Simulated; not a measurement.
# Rb2KCl6Sc, r2SCAN: a self-consistent calculation at fixed positions

Program: an electronic-structure code (development build), plane waves with its own PAW datasets. The cell is a crystal's, with a point defect. It was generated, and needn't be a real material.

## Input

Lengths are in Å, energies in eV and positions fractional. Keys for the starting density, mixing and convergence are left out.

```yaml
crystal:
  lattice:
    - [-0.020427, 5.473452, 5.372227]
    - [5.312157, 0.036253, 5.315547]
    - [5.332004, 5.43662, 0.016406]
  atoms:
    - { symbol: Rb, position: [0.253103, 0.264183, 0.239695] }
    - { symbol: Rb, position: [0.760087, 0.743396, 0.730364] }
    - { symbol: K, position: [0.502621, 0.510716, 0.484187] }
    - { symbol: Cl, position: [0.252955, 0.790271, 0.738112] }
    - { symbol: Cl, position: [0.763547, 0.23639, 0.766166] }
    - { symbol: Cl, position: [0.736961, 0.24507, 0.227007] }
    - { symbol: Cl, position: [0.218008, 0.795423, 0.220775] }
    - { symbol: Cl, position: [0.770454, 0.797941, 0.19571] }
    - { symbol: Cl, position: [0.24007, 0.228081, 0.750585] }
    - { symbol: Sc, position: [0.001035, 0.985536, 0.018504] }
kpoints:
  mp_grid: { grid: [3, 3, 3], shift: [0.5, 0.5, 0.0] }
magnetization:
  spin_polarized: false
scf:
  occupations: { method: fermi_dirac }
  lower_state_search: "off"
hamiltonian:
  pseudopotentials: { kind: paw }
  xc: r2scan
basis:
  ecutwfc: 500
```

## Result

- Free energy: -16763.1927 eV per cell, -1676.3193 eV per atom (its zero depends on the PAW datasets)
- Energy extrapolated to zero smearing: -16763.1927 eV per cell
- Valence electrons: 80
- k-points at the start of the run: 14
- Spin: not polarised

Electrons near each atom are the smooth valence density's integral over a sphere (radii in Å: Rb 1.40, K 1.40, Cl 1.28, Sc 1.40). The spheres may overlap, only waves up to 11 Å⁻¹ are summed, and the values aren't ionic charges.

| Atom | Electrons |
|---|---|
| Rb 1 | 7.42 |
| Rb 2 | 7.42 |
| K 3 | 7.91 |
| Cl 4 | 6.25 |
| Cl 5 | 6.24 |
| Cl 6 | 6.26 |
| Cl 7 | 6.30 |
| Cl 8 | 6.32 |
| Cl 9 | 6.25 |
| Sc 10 | 9.69 |

Long-wave Fourier components of the smooth valence density, as its integral over the cell times exp(-iG·r), in electrons:

| h k l | d, Å | Re | Im |
|---|---|---|---|
| 1 0 0 | 6.242 | 4.22 | 0.10 |
| 1 1 1 | 6.210 | 8.36 | -0.17 |
| 0 0 1 | 6.186 | 5.37 | -1.17 |
| 0 1 0 | 6.154 | 7.24 | 0.55 |
| 1 0 1 | 5.436 | 14.3 | 0.90 |
| 1 1 0 | 5.335 | 14.4 | 0.89 |
| 0 1 1 | 5.332 | 14.2 | -0.59 |
| 2 1 1 | 3.834 | 14.9 | -0.57 |
| 1 -1 0 | 3.807 | 15.3 | -2.88 |
| 1 1 2 | 3.807 | 14.9 | 1.31 |
| 1 0 -1 | 3.786 | 15.0 | 1.36 |
| 0 1 -1 | 3.782 | 15.6 | 0.63 |
| 1 2 1 | 3.757 | 15.6 | 0.20 |
| 2 0 1 | 3.281 | -3.18 | -1.95 |

This state isn't known to be the ground state.
